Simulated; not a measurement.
# Rb2Ag2S8Ho4, r2SCAN +U: a self-consistent calculation at fixed positions

Program: an electronic-structure code (development build), plane waves with its own PAW datasets. The cell is a known structure type with other elements put in, at an estimated volume. It was generated, and needn't be a real material.

## Input

Lengths are in Å, energies in eV and positions fractional. Keys for the starting density, mixing and convergence are left out.

```yaml
crystal:
  lattice:
    - [4.058797, 0.0, 0.0]
    - [2.029398, -6.871341, 0.0]
    - [0.0, 0.0, -14.068083]
  atoms:
    - { symbol: Rb, position: [0.10995, 0.7801, 0.75] }
    - { symbol: Rb, position: [0.89005, 0.2199, 0.25] }
    - { symbol: Ag, position: [0.8373, 0.3254, 0.75] }
    - { symbol: Ag, position: [0.1627, 0.6746, 0.25] }
    - { symbol: S, position: [0.26409, 0.47182, 0.38983] }
    - { symbol: S, position: [0.73591, 0.52818, 0.88983] }
    - { symbol: S, position: [0.73591, 0.52818, 0.61017] }
    - { symbol: S, position: [0.26409, 0.47182, 0.11017] }
    - { symbol: Ho, position: [0.3659, 0.2682, 0.93681] }
    - { symbol: Ho, position: [0.6341, 0.7318, 0.43681] }
    - { symbol: Ho, position: [0.6341, 0.7318, 0.06319] }
    - { symbol: Ho, position: [0.3659, 0.2682, 0.56319] }
    - { symbol: S, position: [0.43255, 0.1349, 0.75] }
    - { symbol: S, position: [0.56745, 0.8651, 0.25] }
    - { symbol: S, position: [0.0, 0.0, 0.0] }
    - { symbol: S, position: [0.0, 0.0, 0.5] }
kpoints:
  mp_grid: { grid: [5, 3, 2], shift: [0.5, 0.5, 0.5] }
magnetization:
  spin_polarized: false
scf:
  occupations: { method: fermi_dirac }
hamiltonian:
  pseudopotentials: { kind: paw }
  xc: r2scan
  hubbard:
    projectors: all-electron-ortho-atomic
    sites: [{ species: Ho, l: f, u_eff: 5.35 }]
total_charge: 1
basis:
  ecutwfc: 500
```

## Result

- Free energy: -74352.3551 eV per cell, -4647.0222 eV per atom (its zero depends on the PAW datasets)
- Energy extrapolated to zero smearing: -74352.2493 eV per cell
- Valence electrons: 187
- k-points at the start of the run: 15 (the crystal's symmetry wasn't imposed)
- Spin: not polarised

Electrons near each atom are the smooth valence density's integral over a sphere (radii in Å: Rb 1.40, Ag 1.40, S 1.32, Ho 1.40). The spheres may overlap, only waves up to 11 Å⁻¹ are summed, and the values aren't ionic charges.

| Atom | Electrons |
|---|---|
| Rb 1 | 7.48 |
| Rb 2 | 7.48 |
| Ag 3 | 18.30 |
| Ag 4 | 18.30 |
| S 5 | 5.41 |
| S 6 | 5.41 |
| S 7 | 5.41 |
| S 8 | 5.41 |
| Ho 9 | 18.65 |
| Ho 10 | 18.65 |
| Ho 11 | 18.65 |
| Ho 12 | 18.65 |
| S 13 | 5.44 |
| S 14 | 5.44 |
| S 15 | 5.31 |
| S 16 | 5.31 |

Eigenvalues of the Hubbard occupation matrices (for one spin):

- Ho 9 4f: 0.03 0.06 1.00 1.00 1.00 1.00 1.00
- Ho 10 4f: 0.03 0.06 1.00 1.00 1.00 1.00 1.00
- Ho 11 4f: 0.03 0.06 1.00 1.00 1.00 1.00 1.00
- Ho 12 4f: 0.03 0.06 1.00 1.00 1.00 1.00 1.00

Long-wave Fourier components of the smooth valence density, as its integral over the cell times exp(-iG·r), in electrons:

| h k l | d, Å | Re | Im |
|---|---|---|---|
| 0 0 2 | 7.034 | 6.76 | 0.00 |
| 0 1 0 | 6.871 | -24.8 | 0.00 |
| 0 1 1 | 6.174 | 49.4 | 0.00 |
| 0 1 -1 | 6.174 | -49.4 | 0.00 |
| 0 1 2 | 4.915 | 6.47 | 0.00 |
| 0 1 -2 | 4.915 | 6.47 | 0.00 |
| 1 0 0 | 3.893 | -18.0 | 0.01 |
| 1 1 0 | 3.893 | -18.0 | 0.01 |
| 0 1 3 | 3.873 | 33.9 | 0.00 |
| 0 1 -3 | 3.873 | -33.9 | 0.00 |
| 1 0 1 | 3.752 | -6.43 | 0.01 |
| 1 0 -1 | 3.752 | 6.43 | 0.00 |
| 1 1 1 | 3.752 | 6.43 | 0.00 |
| 1 1 -1 | 3.752 | -6.43 | 0.01 |

This state isn't known to be the ground state.
